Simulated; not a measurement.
# ScZn2Sn2, r2SCAN: a self-consistent calculation at fixed positions

Program: an electronic-structure code (development build), plane waves with its own PAW datasets. The cell is a known structure type with other elements put in, then strained and with its atoms displaced. It was generated, and needn't be a real material.

## Input

Lengths are in Å, energies in eV and positions fractional. Keys for the starting density, mixing and convergence are left out.

```yaml
crystal:
  lattice:
    - [-0.026573, 4.1511, -0.025013]
    - [4.187796, -0.026573, -0.003406]
    - [2.08496, 2.094202, -5.340287]
  atoms:
    - { symbol: Sc, position: [0.9935, 0.026849, 0.981218] }
    - { symbol: Zn, position: [0.774191, 0.25218, 0.501081] }
    - { symbol: Zn, position: [0.252316, 0.722259, 0.495102] }
    - { symbol: Sn, position: [0.391368, 0.374696, 0.230067] }
    - { symbol: Sn, position: [0.607226, 0.651462, 0.743329] }
kpoints:
  mp_grid: { grid: [5, 5, 4], shift: [0.5, 0.0, 0.0] }
magnetization:
  spin_polarized: false
scf:
  occupations: { method: gaussian, width: 0.0273 }
  lower_state_search: "off"
hamiltonian:
  pseudopotentials: { kind: paw }
  xc: r2scan
basis:
  ecutwfc: 500
```

## Result

- Free energy: -20867.9901 eV per cell, -4173.5980 eV per atom (its zero depends on the PAW datasets)
- Energy extrapolated to zero smearing: -20867.9897 eV per cell
- Valence electrons: 63
- k-points at the start of the run: 51
- Spin: not polarised

Electrons near each atom are the smooth valence density's integral over a sphere (radii in Å: Sc 1.40, Zn 1.40, Sn 1.40). The spheres may overlap, only waves up to 11 Å⁻¹ are summed, and the values aren't ionic charges.

| Atom | Electrons |
|---|---|
| Sc 1 | 9.38 |
| Zn 2 | 11.72 |
| Zn 3 | 11.71 |
| Sn 4 | 12.75 |
| Sn 5 | 12.76 |

Long-wave Fourier components of the smooth valence density, as its integral over the cell times exp(-iG·r), in electrons:

| h k l | d, Å | Re | Im |
|---|---|---|---|
| 0 0 1 | 5.326 | -11.3 | 0.87 |
| 0 1 1 | 3.900 | -5.98 | -0.22 |
| 0 1 0 | 3.895 | -7.08 | -0.39 |
| 1 0 1 | 3.883 | -7.21 | 0.19 |
| 1 0 0 | 3.852 | -6.53 | 0.14 |
| 1 -1 0 | 2.967 | 5.30 | 5.47 |
| 1 1 1 | 2.929 | 5.67 | -0.12 |
| 1 0 2 | 2.714 | 17.9 | 3.33 |
| 0 1 2 | 2.710 | 12.2 | 0.91 |
| 0 1 -1 | 2.706 | 17.5 | -3.37 |
| 1 0 -1 | 2.682 | 13.6 | -1.06 |
| 0 0 2 | 2.663 | 6.73 | -0.75 |
| 1 -1 1 | 2.600 | 18.4 | -0.95 |
| 1 -1 -1 | 2.584 | 23.9 | -2.21 |

This state isn't known to be the ground state.
